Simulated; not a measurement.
# Se2Ru3, LDA with spin-orbit coupling: a self-consistent calculation at fixed positions

Program: an electronic-structure code (development build), plane waves with its own PAW datasets. The cell is a known structure type with other elements put in, at an estimated volume. It was generated, and needn't be a real material.

## Input

Lengths are in Å, energies in eV and positions fractional. Keys for the starting density, mixing and convergence are left out.

```yaml
crystal:
  lattice:
    - [3.150328, 1.818844, 2.525522]
    - [-3.150328, 1.818844, 2.525522]
    - [0.0, -3.637688, 2.525522]
  atoms:
    - { symbol: Se, position: [0.74001, 0.74001, 0.74001] }
    - { symbol: Se, position: [0.25999, 0.25999, 0.25999] }
    - { symbol: Ru, position: [0.7531, 0.2469, 0.0], spin: 2, spin_axis: [0.0, -0.82144, 0.5703] }
    - { symbol: Ru, position: [0.0, 0.7531, 0.2469], spin: 2, spin_axis: [0.0, -0.82144, 0.5703] }
    - { symbol: Ru, position: [0.2469, 0.0, 0.7531], spin: 2, spin_axis: [0.0, -0.82144, 0.5703] }
kpoints:
  mp_grid: { grid: [4, 4, 4], shift: [0.5, 0.5, 0.5] }
magnetization:
  noncollinear: true
  spin_orbit: true
scf:
  occupations: { method: fermi_dirac }
hamiltonian:
  pseudopotentials: { kind: paw_fr }
  xc: lda
basis:
  ecutwfc: 420
```

## Result

- Free energy: -28044.6243 eV per cell, -5608.9249 eV per atom (its zero depends on the PAW datasets)
- Energy extrapolated to zero smearing: -28044.5178 eV per cell
- Valence electrons: 80
- k-points at the start of the run: 40
- Spin: spinor wavefunctions, with every site's spin moment under 0.01 μB

Electrons near each atom are the smooth valence density's integral over a sphere (radii in Å: Se 1.40, Ru 1.40). The spheres may overlap, only waves up to 11 Å⁻¹ are summed, and the values aren't ionic charges.

| Atom | Electrons |
|---|---|
| Se 1 | 15.41 |
| Se 2 | 15.41 |
| Ru 3 | 15.32 |
| Ru 4 | 15.32 |
| Ru 5 | 15.32 |

Long-wave Fourier components of the smooth valence density, as its integral over the cell times exp(-iG·r), in electrons:

| h k l | d, Å | Re | Im |
|---|---|---|---|
| 0 0 1 | 4.428 | 11.3 | 0.00 |
| 0 1 0 | 4.428 | 11.3 | 0.00 |
| 1 0 0 | 4.428 | 11.3 | 0.00 |
| 0 1 -1 | 3.150 | 12.6 | -19.7 |
| 1 0 -1 | 3.150 | 12.6 | 19.7 |
| 1 -1 0 | 3.150 | 12.6 | -19.7 |
| 1 1 0 | 3.112 | -11.6 | 0.00 |
| 0 1 1 | 3.112 | -11.6 | 0.00 |
| 1 0 1 | 3.112 | -11.6 | 0.00 |
| 1 1 -1 | 2.567 | -9.37 | 0.00 |
| 1 -1 1 | 2.567 | -9.37 | 0.00 |
| 1 -1 -1 | 2.567 | -9.37 | 0.00 |
| 1 1 1 | 2.526 | 27.7 | 0.00 |
| 0 0 2 | 2.214 | -23.8 | 0.00 |

This state isn't known to be the ground state.
